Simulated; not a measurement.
# PrCs2F6, r2SCAN +U: a self-consistent calculation at fixed positions

Program: an electronic-structure code (development build), plane waves with its own PAW datasets. The cell is a known structure type with other elements put in, at an estimated volume. It was generated, and needn't be a real material.

## Input

Lengths are in Å, energies in eV and positions fractional. Keys for the starting density, mixing and convergence are left out.

```yaml
crystal:
  lattice:
    - [0.0, 4.66344312, 4.66344312]
    - [4.66344312, 0.0, 4.66344312]
    - [4.66344312, 4.66344312, 0.0]
  atoms:
    - { symbol: Pr, position: [0.0, 0.0, 0.0], spin: 1.0 }
    - { symbol: Cs, position: [0.25, 0.25, 0.25] }
    - { symbol: Cs, position: [0.75, 0.75, 0.75] }
    - { symbol: F, position: [0.761990638, 0.238009362, 0.238009362] }
    - { symbol: F, position: [0.238009362, 0.761990638, 0.761990638] }
    - { symbol: F, position: [0.238009362, 0.761990638, 0.238009362] }
    - { symbol: F, position: [0.761990638, 0.238009362, 0.761990638] }
    - { symbol: F, position: [0.238009362, 0.238009362, 0.761990638] }
    - { symbol: F, position: [0.761990638, 0.761990638, 0.238009362] }
kpoints:
  mp_grid: { grid: [4, 4, 4], shift: [0.0, 0.0, 0.0] }
magnetization:
  spin_polarized: true
scf:
  occupations: { method: fermi_dirac }
hamiltonian:
  pseudopotentials: { kind: paw }
  xc: r2scan
  hubbard:
    projectors: all-electron-ortho-atomic
    sites: [{ species: Pr, l: f, u_eff: 5.44 }]
basis:
  ecutwfc: 500
```

## Result

- Free energy: -23190.6465 eV per cell, -2576.7385 eV per atom (its zero depends on the PAW datasets)
- Energy extrapolated to zero smearing: -23190.6465 eV per cell
- Valence electrons: 73
- k-points at the start of the run: 8
- Spin: collinear
- Total spin moment of the cell: about 1.0 μB

Electrons near each atom are the smooth valence density's integral over a sphere (radii in Å: Pr 1.40, Cs 1.40, F 0.96). The spheres may overlap, only waves up to 11 Å⁻¹ are summed, and the values aren't ionic charges. The spin moments are the program's own, from other spheres that don't overlap.

| Atom | Electrons | Spin moment, μB |
|---|---|---|
| Pr 1 | 10.33 | 1.13 |
| Cs 2 | 6.67 | 0.00 |
| Cs 3 | 6.67 | 0.00 |
| F 4 | 6.69 | -0.04 |
| F 5 | 6.69 | -0.04 |
| F 6 | 6.69 | -0.04 |
| F 7 | 6.69 | -0.04 |
| F 8 | 6.69 | -0.04 |
| F 9 | 6.69 | -0.04 |

Eigenvalues of the Hubbard occupation matrices (spin up; spin down):

- Pr 1 4f: 0.02 0.02 0.02 0.13 0.13 0.13 1.00; 0.00 0.02 0.02 0.02 0.06 0.06 0.06

Long-wave Fourier components of the smooth valence density, as the integral over the cell of the density times exp(-iG·r), in electrons:

| h k l | d, Å | Re | Im |
|---|---|---|---|
| 0 0 1 | 5.385 | 12.2 | 0.00 |
| 0 1 0 | 5.385 | 12.2 | 0.00 |
| 1 0 0 | 5.385 | 12.2 | 0.00 |
| 1 1 1 | 5.385 | 12.2 | 0.00 |
| 0 1 1 | 4.663 | 10.7 | 0.00 |
| 1 0 1 | 4.663 | 10.7 | 0.00 |
| 1 1 0 | 4.663 | 10.7 | 0.00 |
| 1 2 1 | 3.298 | 1.95 | 0.00 |
| 2 1 1 | 3.298 | 1.95 | 0.00 |
| 0 1 -1 | 3.298 | 1.95 | 0.00 |
| 1 0 -1 | 3.298 | 1.95 | 0.00 |
| 1 1 2 | 3.298 | 1.95 | 0.00 |
| 1 -1 0 | 3.298 | 1.95 | 0.00 |
| 1 1 -1 | 2.812 | 4.12 | 0.00 |

This state isn't known to be the ground state. An open f shell has many self-consistent states, and a run often ends in a higher one.
